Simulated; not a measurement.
# Sc6Os2, LDA: a self-consistent calculation at fixed positions

Program: an electronic-structure code (development build), plane waves with its own PAW datasets. The cell is a known structure type with other elements put in, then strained and with its atoms displaced. It was generated, and needn't be a real material.

## Input

Lengths are in Å, energies in eV and positions fractional. Keys for the starting density, mixing and convergence are left out.

```yaml
crystal:
  lattice:
    - [5.511497, -0.002331, 0.045686]
    - [-0.002331, 5.748395, 0.013824]
    - [0.045686, 0.013824, 5.294609]
  atoms:
    - { symbol: Sc, position: [0.263527, 0.017479, 0.489463] }
    - { symbol: Sc, position: [0.487514, 0.74094, 0.000217] }
    - { symbol: Sc, position: [0.758942, 0.995069, 0.508323] }
    - { symbol: Sc, position: [0.49736, 0.243069, 0.988811] }
    - { symbol: Sc, position: [0.999832, 0.50761, 0.74868] }
    - { symbol: Sc, position: [0.000462, 0.498693, 0.245783] }
    - { symbol: Os, position: [0.005658, 0.998426, 0.992959] }
    - { symbol: Os, position: [0.513539, 0.492142, 0.505772] }
kpoints:
  mp_grid: { grid: [3, 3, 4], shift: [0.5, 0.5, 0.0] }
magnetization:
  spin_polarized: false
scf:
  occupations: { method: fermi_dirac, width: 0.1114 }
  lower_state_search: "off"
hamiltonian:
  pseudopotentials: { kind: paw }
  xc: lda
basis:
  ecutwfc: 420
```

## Result

- Free energy: -34770.7356 eV per cell, -4346.3419 eV per atom (its zero depends on the PAW datasets)
- Energy extrapolated to zero smearing: -34770.4186 eV per cell
- Valence electrons: 98
- k-points at the start of the run: 19
- Spin: not polarised

Electrons near each atom are the smooth valence density's integral over a sphere (radii in Å: Sc 1.40, Os 1.40). The spheres may overlap, only waves up to 11 Å⁻¹ are summed, and the values aren't ionic charges.

| Atom | Electrons |
|---|---|
| Sc 1 | 9.62 |
| Sc 2 | 9.58 |
| Sc 3 | 9.62 |
| Sc 4 | 9.60 |
| Sc 5 | 9.66 |
| Sc 6 | 9.65 |
| Os 7 | 14.61 |
| Os 8 | 14.62 |

Long-wave Fourier components of the smooth valence density, as its integral over the cell times exp(-iG·r), in electrons:

| h k l | d, Å | Re | Im |
|---|---|---|---|
| 0 1 0 | 5.748 | -0.17 | -0.91 |
| 1 0 0 | 5.511 | -0.18 | -0.20 |
| 0 0 1 | 5.294 | 0.17 | 1.59 |
| 1 -1 0 | 3.980 | 7.91 | -2.42 |
| 1 1 0 | 3.976 | 6.77 | -0.19 |
| 0 1 1 | 3.904 | 7.31 | 1.31 |
| 0 1 -1 | 3.884 | 7.15 | 1.28 |
| 1 0 1 | 3.850 | 6.79 | -2.50 |
| 1 0 -1 | 3.786 | 8.55 | -1.73 |
| 1 1 1 | 3.204 | -0.08 | 0.85 |
| 1 -1 1 | 3.195 | -0.95 | 1.70 |
| 1 -1 -1 | 3.168 | -1.27 | 0.10 |
| 1 1 -1 | 3.156 | 3.04 | -0.85 |
| 0 2 0 | 2.874 | 29.3 | -1.60 |

This state isn't known to be the ground state.
